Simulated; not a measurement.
# GeBaAg2Se4, BLYP: a self-consistent calculation at fixed positions

Program: an electronic-structure code (development build), plane waves with its own PAW datasets. The cell matches entry 1509698 of the Crystallography Open Database, at 1.043 times its volume per atom.

## Input

Lengths are in Å, energies in eV and positions fractional. Keys for the starting density, mixing and convergence are left out.

```yaml
crystal:
  lattice:
    - [-3.57928, 3.68324, 4.185293]
    - [3.57928, -3.68324, 4.185293]
    - [3.57928, 3.68324, -4.185293]
  atoms:
    - { symbol: Ge, position: [0.5, 0.5, 0.0] }
    - { symbol: Ba, position: [0.0, 0.0, 0.0] }
    - { symbol: Ag, position: [0.7092, 0.2092, 0.5] }
    - { symbol: Ag, position: [0.2908, 0.7908, 0.5] }
    - { symbol: Se, position: [0.85125, 0.85325, 0.384] }
    - { symbol: Se, position: [0.46925, 0.46725, 0.616] }
    - { symbol: Se, position: [0.14875, 0.53275, 0.002] }
    - { symbol: Se, position: [0.53075, 0.14675, 0.998] }
kpoints:
  mp_grid: { grid: [3, 4, 4], shift: [0.5, 0.0, 0.0] }
magnetization:
  spin_polarized: false
scf:
  occupations: { method: fermi_dirac }
  lower_state_search: "off"
hamiltonian:
  pseudopotentials: { kind: paw }
  xc: blyp
basis:
  ecutwfc: 420
```

## Result

- Free energy: -47411.7327 eV per cell, -5926.4666 eV per atom (its zero depends on the PAW datasets)
- Energy extrapolated to zero smearing: -47411.7301 eV per cell
- Valence electrons: 126
- k-points at the start of the run: 26
- Spin: not polarised

Electrons near each atom are the smooth valence density's integral over a sphere (radii in Å: Ge 1.40, Ba 1.40, Ag 1.40, Se 1.40). The spheres may overlap, only waves up to 11 Å⁻¹ are summed, and the values aren't ionic charges.

| Atom | Electrons |
|---|---|
| Ge 1 | 13.11 |
| Ba 2 | 7.30 |
| Ag 3 | 17.98 |
| Ag 4 | 17.98 |
| Se 5 | 15.08 |
| Se 6 | 15.08 |
| Se 7 | 15.08 |
| Se 8 | 15.08 |

Long-wave Fourier components of the smooth valence density, as its integral over the cell times exp(-iG·r), in electrons:

| h k l | d, Å | Re | Im |
|---|---|---|---|
| 0 1 -1 | 5.530 | -24.7 | 0.00 |
| 1 0 0 | 5.530 | -24.7 | 0.00 |
| 0 1 0 | 5.440 | -7.47 | 0.00 |
| 1 0 -1 | 5.440 | -7.47 | 0.00 |
| 0 0 1 | 5.134 | -7.20 | 0.00 |
| 1 -1 0 | 5.134 | -7.20 | 0.00 |
| 1 1 -1 | 4.185 | -32.1 | 0.00 |
| 1 -1 1 | 3.683 | 7.76 | 0.00 |
| 1 -1 -1 | 3.579 | 6.73 | 0.00 |
| 0 2 -1 | 3.244 | 34.6 | -36.1 |
| 1 1 0 | 3.244 | 34.6 | 36.1 |
| 1 1 -2 | 3.244 | 34.6 | 36.1 |
| 2 0 -1 | 3.244 | 34.6 | -36.1 |
| 0 1 -2 | 3.050 | 6.44 | -23.7 |

This state isn't known to be the ground state.
